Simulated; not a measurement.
# Te, r2SCAN: a self-consistent calculation at fixed positions

Program: an electronic-structure code (development build), plane waves with its own PAW datasets. The system is an isolated atom, molecule or cluster in a periodic box.

## Input

Lengths are in Å, energies in eV and positions fractional. Keys for the starting density, mixing and convergence are left out.

```yaml
crystal:
  lattice:
    - [10.4248, 0.0, 0.0]
    - [0.0, 10.026092, 0.0]
    - [0.0, 0.0, 11.481622]
  atoms:
    - { symbol: Te, position: [0.978574, 0.459625, 0.666796] }
kpoints:
  mp_grid: { grid: [1, 1, 1], shift: [0.0, 0.0, 0.0] }
magnetization:
  spin_polarized: false
scf:
  occupations: { method: fermi_dirac }
  lower_state_search: "off"
hamiltonian:
  pseudopotentials: { kind: paw }
  xc: r2scan
basis:
  ecutwfc: 500
```

## Result

- Free energy: -6991.7664 eV per cell, -6991.7664 eV per atom (its zero depends on the PAW datasets)
- Energy extrapolated to zero smearing: -6991.5754 eV per cell
- Valence electrons: 16
- k-points at the start of the run: 1
- Spin: not polarised

Electrons near each atom are the smooth valence density's integral over a sphere (radii in Å: Te 1.40). The spheres may overlap, only waves up to 11 Å⁻¹ are summed, and the values aren't ionic charges.

| Atom | Electrons |
|---|---|
| Te 1 | 13.81 |

Long-wave Fourier components of the smooth valence density, as its integral over the cell times exp(-iG·r), in electrons:

| h k l | d, Å | Re | Im |
|---|---|---|---|
| 0 0 1 | 11.482 | -7.63 | 13.2 |
| 1 0 0 | 10.425 | 15.0 | 2.03 |
| 0 1 0 | 10.026 | -14.6 | -3.78 |
| 1 0 1 | 7.718 | -8.85 | 11.5 |
| 1 0 -1 | 7.718 | -5.48 | -13.4 |
| 0 1 1 | 7.552 | 10.1 | -10.3 |
| 0 1 -1 | 7.552 | 3.84 | 13.9 |
| 1 1 0 | 7.226 | -13.2 | -5.41 |
| 1 -1 0 | 7.226 | -14.2 | 1.70 |
| 1 1 1 | 6.116 | 10.8 | -8.40 |
| 1 1 -1 | 6.116 | 1.84 | 13.6 |
| 1 -1 1 | 6.116 | 5.38 | -12.6 |
| 1 -1 -1 | 6.116 | 8.20 | 11.0 |
| 0 0 2 | 5.741 | -6.74 | -11.6 |

This state isn't known to be the ground state.
